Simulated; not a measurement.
# Co4La2, PBE: a self-consistent calculation at fixed positions

Program: an electronic-structure code (development build), plane waves with its own PAW datasets. The cell is a known structure type with other elements put in, at an estimated volume. It was generated, and needn't be a real material.

## Input

Lengths are in Å, energies in eV and positions fractional. Keys for the starting density, mixing and convergence are left out.

```yaml
crystal:
  lattice:
    - [0.0, 3.683908, 3.683908]
    - [3.683908, 0.0, 3.683908]
    - [3.683908, 3.683908, 0.0]
  atoms:
    - { symbol: Co, position: [0.625, 0.625, 0.625] }
    - { symbol: Co, position: [0.125, 0.625, 0.625] }
    - { symbol: Co, position: [0.625, 0.625, 0.125] }
    - { symbol: Co, position: [0.625, 0.125, 0.625] }
    - { symbol: La, position: [0.0, 0.0, 0.0] }
    - { symbol: La, position: [0.25, 0.25, 0.25] }
kpoints:
  mp_grid: { grid: [4, 4, 4], shift: [0.0, 0.0, 0.0] }
magnetization:
  spin_polarized: false
scf:
  occupations: { method: fermi_dirac }
  lower_state_search: "off"
hamiltonian:
  pseudopotentials: { kind: paw }
  xc: pbe
basis:
  ecutwfc: 420
```

## Result

- Free energy: -33005.0108 eV per cell, -5500.8351 eV per atom (its zero depends on the PAW datasets)
- Energy extrapolated to zero smearing: -33004.8647 eV per cell
- Valence electrons: 90
- k-points at the start of the run: 8
- Spin: not polarised

Electrons near each atom are the smooth valence density's integral over a sphere (radii in Å: Co 1.39, La 1.40). The spheres may overlap, only waves up to 11 Å⁻¹ are summed, and the values aren't ionic charges.

| Atom | Electrons |
|---|---|
| Co 1 | 16.66 |
| Co 2 | 16.66 |
| Co 3 | 16.66 |
| Co 4 | 16.66 |
| La 5 | 8.50 |
| La 6 | 8.50 |

Long-wave Fourier components of the smooth valence density, as its integral over the cell times exp(-iG·r), in electrons:

| h k l | d, Å | Re | Im |
|---|---|---|---|
| 0 0 1 | 4.254 | -14.1 | 14.1 |
| 0 1 0 | 4.254 | -14.1 | 14.1 |
| 1 0 0 | 4.254 | -14.1 | 14.1 |
| 1 1 1 | 4.254 | -14.1 | -14.1 |
| 0 1 -1 | 2.605 | 6.00 | 0.00 |
| 1 0 -1 | 2.605 | 6.00 | 0.00 |
| 1 1 2 | 2.605 | 6.00 | 0.00 |
| 1 -1 0 | 2.605 | 6.00 | 0.00 |
| 1 2 1 | 2.605 | 6.00 | 0.00 |
| 2 1 1 | 2.605 | 6.00 | 0.00 |
| 0 1 2 | 2.221 | 16.7 | 16.7 |
| 0 2 1 | 2.221 | 16.7 | 16.7 |
| 1 0 2 | 2.221 | 16.7 | 16.7 |
| 1 1 -1 | 2.221 | 16.7 | -16.7 |

This state isn't known to be the ground state.
